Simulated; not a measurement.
# Ag2Se4In2, PBE: a self-consistent calculation at fixed positions

Program: an electronic-structure code (development build), plane waves with its own PAW datasets. The cell is strained, with displaced atoms. It was generated, and needn't be a real material.

## Input

Lengths are in Å, energies in eV and positions fractional. Keys for the starting density, mixing and convergence are left out.

```yaml
crystal:
  lattice:
    - [-0.004715, 6.222962, -0.037737]
    - [6.141853, -0.004715, 0.006918]
    - [3.061931, 3.145328, -6.063148]
  atoms:
    - { symbol: Ag, position: [0.007761, 0.026598, 0.991217] }
    - { symbol: Ag, position: [0.747088, 0.262769, 0.499877] }
    - { symbol: Se, position: [0.382228, 0.412238, 0.729389] }
    - { symbol: Se, position: [0.634506, 0.137524, 0.239164] }
    - { symbol: Se, position: [0.88665, 0.881338, 0.734285] }
    - { symbol: Se, position: [0.112516, 0.622405, 0.254476] }
    - { symbol: In, position: [0.513703, 0.531446, 0.991356] }
    - { symbol: In, position: [0.245806, 0.720457, 0.516089] }
kpoints:
  mp_grid: { grid: [3, 4, 3], shift: [0.0, 0.0, 0.5] }
magnetization:
  spin_polarized: false
scf:
  occupations: { method: fermi_dirac, width: 0.0101 }
  lower_state_search: "off"
hamiltonian:
  pseudopotentials: { kind: paw }
  xc: pbe
basis:
  ecutwfc: 420
```

## Result

- Free energy: -48255.9668 eV per cell, -6031.9959 eV per atom (its zero depends on the PAW datasets)
- Energy extrapolated to zero smearing: -48255.9668 eV per cell
- Valence electrons: 128
- k-points at the start of the run: 19
- Spin: not polarised

Electrons near each atom are the smooth valence density's integral over a sphere (radii in Å: Ag 1.40, Se 1.40, In 1.40). The spheres may overlap, only waves up to 11 Å⁻¹ are summed, and the values aren't ionic charges.

| Atom | Electrons |
|---|---|
| Ag 1 | 18.00 |
| Ag 2 | 18.05 |
| Se 3 | 15.15 |
| Se 4 | 14.97 |
| Se 5 | 15.04 |
| Se 6 | 15.01 |
| In 7 | 11.39 |
| In 8 | 11.51 |

Long-wave Fourier components of the smooth valence density, as the integral over the cell of the density times exp(-iG·r), in electrons:

| h k l | d, Å | Re | Im |
|---|---|---|---|
| 0 0 1 | 6.047 | -2.68 | 2.42 |
| 1 0 1 | 5.561 | 8.11 | -5.35 |
| 1 0 0 | 5.506 | 7.62 | 7.19 |
| 0 1 0 | 5.481 | 0.08 | -5.55 |
| 0 1 1 | 5.471 | 6.52 | 4.01 |
| 1 -1 0 | 4.375 | -0.17 | 3.87 |
| 1 1 1 | 4.368 | -0.27 | -2.70 |
| 1 -1 1 | 3.561 | 38.5 | 50.5 |
| 1 1 2 | 3.553 | 46.2 | -51.7 |
| 1 1 0 | 3.529 | 49.3 | 42.7 |
| 1 -1 -1 | 3.528 | 44.5 | -45.5 |
| 1 0 2 | 3.402 | 3.31 | 7.42 |
| 0 1 -1 | 3.374 | 12.6 | 4.50 |
| 0 1 2 | 3.367 | 4.93 | -7.25 |

This state isn't known to be the ground state.
